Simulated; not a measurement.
# F6N2Mn2, r2SCAN: a self-consistent calculation at fixed positions

Program: an electronic-structure code (development build), plane waves with its own PAW datasets. The cell is a known structure type with other elements put in, at an estimated volume. It was generated, and needn't be a real material.

## Input

Lengths are in Å, energies in eV and positions fractional. Keys for the starting density, mixing and convergence are left out.

```yaml
crystal:
  lattice:
    - [7.25742272, 0.0, 0.0]
    - [0.0, 3.62871136, 0.0]
    - [0.0, 0.0, 3.62871136]
  atoms:
    - { symbol: F, position: [0.25, 0.0, 0.0] }
    - { symbol: F, position: [0.75, 0.0, 0.0] }
    - { symbol: F, position: [0.0, 0.5, 0.0] }
    - { symbol: F, position: [0.5, 0.5, 0.0] }
    - { symbol: F, position: [0.0, 0.0, 0.5] }
    - { symbol: F, position: [0.5, 0.0, 0.5] }
    - { symbol: "N", position: [0.25, 0.5, 0.5] }
    - { symbol: "N", position: [0.75, 0.5, 0.5] }
    - { symbol: Mn, position: [0.0, 0.0, 0.0] }
    - { symbol: Mn, position: [0.5, 0.0, 0.0] }
kpoints:
  mp_grid: { grid: [3, 5, 5], shift: [0.5, 0.0, 0.0] }
magnetization:
  spin_polarized: true
scf:
  occupations: { method: fermi_dirac }
hamiltonian:
  pseudopotentials: { kind: paw }
  xc: r2scan
basis:
  ecutwfc: 500
```

## Result

- Free energy: -13429.3898 eV per cell, -1342.9390 eV per atom (its zero depends on the PAW datasets)
- Energy extrapolated to zero smearing: -13429.3700 eV per cell
- Valence electrons: 82
- k-points at the start of the run: 38 (the crystal's symmetry wasn't imposed)
- Spin: collinear
- Total spin moment of the cell: about 8.0 μB

Electrons near each atom are the smooth valence density's integral over a sphere (radii in Å: F 0.96, N 1.02, Mn 1.40). The spheres may overlap, only waves up to 11 Å⁻¹ are summed, and the values aren't ionic charges. The spin moments are the program's own, from other spheres that don't overlap.

| Atom | Electrons | Spin moment, μB |
|---|---|---|
| F 1 | 6.86 | 0.01 |
| F 2 | 6.86 | 0.12 |
| F 3 | 6.86 | 0.07 |
| F 4 | 6.86 | 0.07 |
| F 5 | 6.86 | 0.07 |
| F 6 | 6.86 | 0.07 |
| N 7 | 4.15 | -2.57 |
| N 8 | 4.14 | 2.57 |
| Mn 9 | 16.41 | 3.24 |
| Mn 10 | 16.41 | 3.24 |

Long-wave Fourier components of the smooth valence density, as its integral over the cell times exp(-iG·r), in electrons:

| h k l | d, Å | Re | Im |
|---|---|---|---|
| 0 0 1 | 3.629 | 26.9 | 0.00 |
| 0 1 0 | 3.629 | 26.9 | 0.00 |
| 2 0 0 | 3.629 | 26.8 | 0.00 |
| 0 1 1 | 2.566 | 14.0 | 0.00 |
| 0 1 -1 | 2.566 | 14.0 | 0.00 |
| 2 0 1 | 2.566 | 14.0 | 0.00 |
| 2 0 -1 | 2.566 | 14.0 | 0.00 |
| 2 1 0 | 2.566 | 14.0 | 0.00 |
| 2 -1 0 | 2.566 | 14.0 | 0.00 |
| 2 1 1 | 2.095 | -13.8 | 0.00 |
| 2 1 -1 | 2.095 | -13.8 | 0.00 |
| 2 -1 1 | 2.095 | -13.8 | 0.00 |
| 2 -1 -1 | 2.095 | -13.8 | 0.00 |
| 0 0 2 | 1.814 | 38.4 | 0.00 |

This state isn't known to be the ground state.
